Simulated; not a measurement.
# CoCl2, a composed functional: a self-consistent calculation at fixed positions

Program: an electronic-structure code (development build), plane waves with its own PAW datasets. The cell is a known structure type with other elements put in, then strained and with its atoms displaced. It was generated, and needn't be a real material.

## Input

Lengths are in Å, energies in eV and positions fractional. Keys for the starting density, mixing and convergence are left out.

```yaml
crystal:
  lattice:
    - [-0.007148, -1.918521, 3.047294]
    - [0.900388, -1.519962, -3.000851]
    - [5.166588, 1.737565, 3.091678]
  atoms:
    - { symbol: Co, position: [0.982156, 0.942197, 0.007768], spin: 3.0 }
    - { symbol: Cl, position: [0.720322, 0.263261, 0.778193] }
    - { symbol: Cl, position: [0.257868, 0.707643, 0.221076] }
kpoints:
  mp_grid: { grid: [4, 4, 2], shift: [0, 0, 0] }
magnetization:
  spin_polarized: true
scf:
  occupations: { method: cold, width: 0.0161 }
hamiltonian:
  pseudopotentials: { kind: paw }
  xc:
    exchange: pbe
    correlation: pbe
    exx: { coeff: 0.338, omega: 0.123 }
basis:
  ecutwfc: 420
```

## Result

The hybrid ran on the mesh above. Its free energy and density were then corrected to a 6×6×3 mesh, by adding the change that a PBE run showed between the two meshes.

- Free energy: -7288.5920 eV per cell, -2429.5307 eV per atom (its zero depends on the PAW datasets)
- Valence electrons: 31
- k-points at the start of the run: 20
- Spin: collinear
- Total spin moment of the cell: about 3.0 μB

Electrons near each atom are the smooth valence density's integral over a sphere (radii in Å: Co 1.39, Cl 1.28). The spheres may overlap, only waves up to 11 Å⁻¹ are summed, and the values aren't ionic charges. The spin moments are the program's own, from other spheres that don't overlap.

| Atom | Electrons | Spin moment, μB |
|---|---|---|
| Co 1 | 16.23 | 2.65 |
| Cl 2 | 6.34 | 0.09 |
| Cl 3 | 6.34 | 0.10 |

Long-wave Fourier components of the smooth valence density, as its integral over the cell times exp(-iG·r), in electrons:

| h k l | d, Å | Re | Im |
|---|---|---|---|
| 0 0 1 | 5.862 | 17.4 | -0.71 |
| 1 0 0 | 3.100 | 11.6 | 1.35 |
| 1 -1 1 | 3.029 | 12.7 | -3.70 |
| 0 1 0 | 2.934 | 10.2 | 4.25 |
| 0 0 2 | 2.931 | 5.98 | -1.23 |
| 0 1 -1 | 2.917 | 4.44 | 4.33 |
| 1 0 1 | 2.894 | 5.50 | 0.31 |
| 1 -1 0 | 2.869 | 5.46 | -2.90 |
| 1 0 -1 | 2.608 | 16.7 | 2.20 |
| 1 -1 2 | 2.542 | 16.0 | -4.01 |
| 0 1 1 | 2.404 | 14.8 | 3.80 |
| 0 1 -2 | 2.377 | 8.88 | 4.82 |
| 1 -1 -1 | 2.281 | 8.43 | -2.11 |
| 1 0 2 | 2.277 | 9.52 | 0.07 |

This state isn't known to be the ground state.
